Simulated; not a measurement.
# Lu4In4Rh4, PBE: a self-consistent calculation at fixed positions

Program: an electronic-structure code (development build), plane waves with its own PAW datasets. The cell is strained, with displaced atoms. It was generated, and needn't be a real material.

## Input

Lengths are in Å, energies in eV and positions fractional. Keys for the starting density, mixing and convergence are left out.

```yaml
crystal:
  lattice:
    - [6.784327, 0.041059, 0.028469]
    - [0.024572, 4.038625, 0.061484]
    - [0.034981, 0.126237, 8.366547]
  atoms:
    - { symbol: Lu, position: [0.038729, 0.26227, 0.809764] }
    - { symbol: Lu, position: [0.465037, 0.707661, 0.341106] }
    - { symbol: Lu, position: [0.568616, 0.17804, 0.65398] }
    - { symbol: Lu, position: [0.917794, 0.75037, 0.173142] }
    - { symbol: In, position: [0.16496, 0.240538, 0.43139] }
    - { symbol: In, position: [0.326868, 0.720128, 0.931704] }
    - { symbol: In, position: [0.618466, 0.243238, 0.050553] }
    - { symbol: In, position: [0.865067, 0.755365, 0.57913] }
    - { symbol: Rh, position: [0.755386, 0.268735, 0.376776] }
    - { symbol: Rh, position: [0.737309, 0.7283, 0.886566] }
    - { symbol: Rh, position: [0.228887, 0.207747, 0.144581] }
    - { symbol: Rh, position: [0.233155, 0.759232, 0.619677] }
kpoints:
  mp_grid: { grid: [3, 5, 2], shift: [0.0, 0.0, 0.0] }
magnetization:
  spin_polarized: false
scf:
  occupations: { method: fermi_dirac }
  lower_state_search: "off"
hamiltonian:
  pseudopotentials: { kind: paw }
  xc: pbe
basis:
  ecutwfc: 420
```

## Result

- Free energy: -106938.4159 eV per cell, -8911.5347 eV per atom (its zero depends on the PAW datasets)
- Energy extrapolated to zero smearing: -106938.3176 eV per cell
- Valence electrons: 220
- k-points at the start of the run: 16
- Spin: not polarised

Electrons near each atom are the smooth valence density's integral over a sphere (radii in Å: Lu 1.40, In 1.40, Rh 1.40). The spheres may overlap, only waves up to 11 Å⁻¹ are summed, and the values aren't ionic charges.

| Atom | Electrons |
|---|---|
| Lu 1 | 22.99 |
| Lu 2 | 23.02 |
| Lu 3 | 23.04 |
| Lu 4 | 23.00 |
| In 5 | 11.91 |
| In 6 | 11.70 |
| In 7 | 11.80 |
| In 8 | 11.90 |
| Rh 9 | 16.51 |
| Rh 10 | 16.53 |
| Rh 11 | 16.44 |
| Rh 12 | 16.58 |

Long-wave Fourier components of the smooth valence density, as its integral over the cell times exp(-iG·r), in electrons:

| h k l | d, Å | Re | Im |
|---|---|---|---|
| 0 0 1 | 8.363 | -6.86 | 0.18 |
| 1 0 0 | 6.784 | 1.62 | 6.84 |
| 1 0 1 | 5.290 | 15.5 | 6.71 |
| 1 0 -1 | 5.248 | 14.2 | -2.03 |
| 0 0 2 | 4.182 | -16.3 | -2.21 |
| 0 1 0 | 4.037 | 2.38 | 1.64 |
| 0 1 1 | 3.679 | 12.0 | 9.76 |
| 0 1 -1 | 3.593 | -18.3 | -3.50 |
| 1 0 2 | 3.573 | -17.1 | -6.38 |
| 1 0 -2 | 3.547 | -5.29 | 5.44 |
| 1 1 0 | 3.488 | -5.25 | -2.65 |
| 1 -1 0 | 3.451 | 0.32 | 1.43 |
| 2 0 0 | 3.392 | -1.61 | -6.19 |
| 1 1 1 | 3.254 | -22.2 | -3.65 |

This state isn't known to be the ground state.
